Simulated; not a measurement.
# N, HSE06: a self-consistent calculation at fixed positions

Program: an electronic-structure code (development build), plane waves with its own PAW datasets. The cell is a known structure type with other elements put in, at an estimated volume. It was generated, and needn't be a real material.

## Input

Lengths are in Å, energies in eV and positions fractional. Keys for the starting density, mixing and convergence are left out.

```yaml
crystal:
  lattice:
    - [0.0, 1.513649, 1.513649]
    - [1.513649, 0.0, 1.513649]
    - [1.513649, 1.513649, 0.0]
  atoms:
    - { symbol: "N", position: [0.0, 0.0, 0.0] }
kpoints:
  mp_grid: { grid: [7, 7, 7], shift: [0, 0, 0] }
magnetization:
  spin_polarized: false
scf:
  occupations: { method: fermi_dirac }
hamiltonian:
  pseudopotentials: { kind: paw }
  xc: hse06
basis:
  ecutwfc: 420
```

## Result

The hybrid ran on the mesh above. Its free energy and density were then corrected to a 10×10×10 mesh, by adding the change that a PBE run showed between the two meshes.

- Free energy: -378.3914 eV per cell, -378.3914 eV per atom (its zero depends on the PAW datasets)
- Valence electrons: 5
- k-points at the start of the run: 20
- Spin: not polarised

Electrons near each atom are the smooth valence density's integral over a sphere (radii in Å: N 1.02). The spheres may overlap, only waves up to 11 Å⁻¹ are summed, and the values aren't ionic charges.

| Atom | Electrons |
|---|---|
| N 1 | 4.31 |

Long-wave Fourier components of the smooth valence density, as its integral over the cell times exp(-iG·r), in electrons:

| h k l | d, Å | Re | Im |
|---|---|---|---|
| 0 0 1 | 1.748 | 1.44 | 0.00 |
| 0 1 0 | 1.748 | 1.44 | 0.00 |
| 1 0 0 | 1.748 | 1.44 | 0.00 |
| 1 1 1 | 1.748 | 1.44 | 0.00 |
| 0 1 1 | 1.514 | 1.00 | 0.00 |
| 1 0 1 | 1.514 | 1.00 | 0.00 |
| 1 1 0 | 1.514 | 1.00 | 0.00 |
| 0 1 -1 | 1.070 | 0.27 | 0.00 |
| 1 0 -1 | 1.070 | 0.27 | 0.00 |
| 1 1 2 | 1.070 | 0.27 | 0.00 |
| 1 2 1 | 1.070 | 0.27 | 0.00 |
| 1 -1 0 | 1.070 | 0.27 | 0.00 |
| 2 1 1 | 1.070 | 0.27 | 0.00 |
| 0 1 2 | 0.913 | 0.10 | 0.00 |

This state isn't known to be the ground state.
